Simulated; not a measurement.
# TeF2, r2SCAN: a self-consistent calculation at fixed positions

Program: an electronic-structure code (development build), plane waves with its own PAW datasets. The system is an isolated atom, molecule or cluster in a periodic box.

## Input

Lengths are in Å, energies in eV and positions fractional. Keys for the starting density, mixing and convergence are left out.

```yaml
crystal:
  lattice:
    - [7.341699, 0.0, 0.0]
    - [0.0, 8.123876, 0.0]
    - [0.0, 0.0, 10.508587]
  atoms:
    - { symbol: Te, position: [0.513294583, 0.508553207, 0.500469112] }
    - { symbol: F, position: [0.512864834, 0.560155237, 0.659969083] }
    - { symbol: F, position: [0.486705417, 0.439844763, 0.340030917] }
kpoints:
  mp_grid: { grid: [1, 1, 1], shift: [0.0, 0.0, 0.0] }
magnetization:
  spin_polarized: false
scf:
  occupations: { method: fermi_dirac }
  lower_state_search: "off"
hamiltonian:
  pseudopotentials: { kind: paw }
  xc: r2scan
basis:
  ecutwfc: 500
```

## Result

- Free energy: -8609.5013 eV per cell, -2869.8338 eV per atom (its zero depends on the PAW datasets)
- Energy extrapolated to zero smearing: -8609.3630 eV per cell
- Valence electrons: 30
- k-points at the start of the run: 1
- Spin: not polarised

Electrons near each atom are the smooth valence density's integral over a sphere (radii in Å: Te 1.40, F 0.96). The spheres may overlap, only waves up to 11 Å⁻¹ are summed, and the values aren't ionic charges.

| Atom | Electrons |
|---|---|
| Te 1 | 15.00 |
| F 2 | 6.87 |
| F 3 | 6.82 |

Long-wave Fourier components of the smooth valence density, as its integral over the cell times exp(-iG·r), in electrons:

| h k l | d, Å | Re | Im |
|---|---|---|---|
| 0 0 1 | 10.509 | -22.3 | 0.01 |
| 0 1 0 | 8.124 | -27.1 | 0.76 |
| 1 0 0 | 7.342 | -27.7 | 1.16 |
| 0 1 1 | 6.427 | 16.1 | -0.75 |
| 0 1 -1 | 6.427 | 24.5 | -0.71 |
| 1 0 1 | 6.018 | 19.5 | -1.14 |
| 1 0 -1 | 6.018 | 21.4 | -1.10 |
| 1 1 0 | 5.447 | 24.7 | -1.76 |
| 1 -1 0 | 5.447 | 25.6 | -0.38 |
| 0 0 2 | 5.254 | 7.25 | -0.04 |
| 1 1 1 | 4.836 | -13.6 | 1.74 |
| 1 1 -1 | 4.836 | -23.3 | 1.67 |
| 1 -1 1 | 4.836 | -22.1 | 0.38 |
| 1 -1 -1 | 4.836 | -15.8 | 0.36 |

This state isn't known to be the ground state.
